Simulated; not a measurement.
# Cu2Ti4S8, a composed functional: a self-consistent calculation at fixed positions

Program: an electronic-structure code (development build), plane waves with its own PAW datasets. The cell matches entry 4311684 of the Crystallography Open Database, at 0.995 times its volume per atom.

## Input

Lengths are in Å, energies in eV and positions fractional. Keys for the starting density, mixing and convergence are left out.

```yaml
crystal:
  lattice:
    - [0.0, 4.994624, 4.994624]
    - [4.994624, 0.0, 4.994624]
    - [4.994624, 4.994624, 0.0]
  atoms:
    - { symbol: Cu, position: [0.125, 0.125, 0.125] }
    - { symbol: Cu, position: [0.875, 0.875, 0.875] }
    - { symbol: Ti, position: [0.5, 0.5, 0.5] }
    - { symbol: Ti, position: [0.0, 0.5, 0.5] }
    - { symbol: Ti, position: [0.5, 0.5, 0.0] }
    - { symbol: Ti, position: [0.5, 0.0, 0.5] }
    - { symbol: S, position: [0.25525, 0.25525, 0.25525] }
    - { symbol: S, position: [0.26575, 0.74475, 0.74475] }
    - { symbol: S, position: [0.25525, 0.25525, 0.73425] }
    - { symbol: S, position: [0.74475, 0.26575, 0.74475] }
    - { symbol: S, position: [0.73425, 0.25525, 0.25525] }
    - { symbol: S, position: [0.74475, 0.74475, 0.74475] }
    - { symbol: S, position: [0.25525, 0.73425, 0.25525] }
    - { symbol: S, position: [0.74475, 0.74475, 0.26575] }
kpoints:
  mp_grid: { grid: [3, 3, 3], shift: [0.0, 0.0, 0.0] }
magnetization:
  spin_polarized: false
scf:
  occupations: { method: fermi_dirac, width: 0.0262 }
  lower_state_search: "off"
hamiltonian:
  pseudopotentials: { kind: paw }
  xc: { exchange: r2scan, correlation: pbesol }
basis:
  ecutwfc: 500
```

## Result

- Free energy: -30592.2024 eV per cell, -2185.1573 eV per atom (its zero depends on the PAW datasets)
- Energy extrapolated to zero smearing: -30592.1889 eV per cell
- Valence electrons: 134
- k-points at the start of the run: 4
- Spin: not polarised

Electrons near each atom are the smooth valence density's integral over a sphere (radii in Å: Cu 1.40, Ti 1.40, S 1.32). The spheres may overlap, only waves up to 11 Å⁻¹ are summed, and the values aren't ionic charges.

| Atom | Electrons |
|---|---|
| Cu 1 | 18.86 |
| Cu 2 | 18.86 |
| Ti 3 | 10.97 |
| Ti 4 | 10.97 |
| Ti 5 | 10.97 |
| Ti 6 | 10.97 |
| S 7 | 5.56 |
| S 8 | 5.56 |
| S 9 | 5.56 |
| S 10 | 5.56 |
| S 11 | 5.56 |
| S 12 | 5.56 |
| S 13 | 5.56 |
| S 14 | 5.56 |

Long-wave Fourier components of the smooth valence density, as its integral over the cell times exp(-iG·r), in electrons:

| h k l | d, Å | Re | Im |
|---|---|---|---|
| 0 0 1 | 5.767 | 2.59 | 0.00 |
| 0 1 0 | 5.767 | 2.59 | 0.00 |
| 1 0 0 | 5.767 | 2.59 | 0.00 |
| 1 1 1 | 5.767 | -2.59 | 0.00 |
| 0 1 -1 | 3.532 | 31.1 | 0.00 |
| 1 0 -1 | 3.532 | 31.1 | 0.00 |
| 1 1 2 | 3.532 | -31.1 | 0.00 |
| 1 2 1 | 3.532 | -31.1 | 0.00 |
| 1 -1 0 | 3.532 | 31.1 | 0.00 |
| 2 1 1 | 3.532 | -31.1 | 0.00 |
| 0 1 2 | 3.012 | -34.7 | 0.00 |
| 0 2 1 | 3.012 | -34.7 | 0.00 |
| 1 0 2 | 3.012 | -34.7 | 0.00 |
| 1 1 -1 | 3.012 | 34.7 | 0.00 |

This state isn't known to be the ground state.
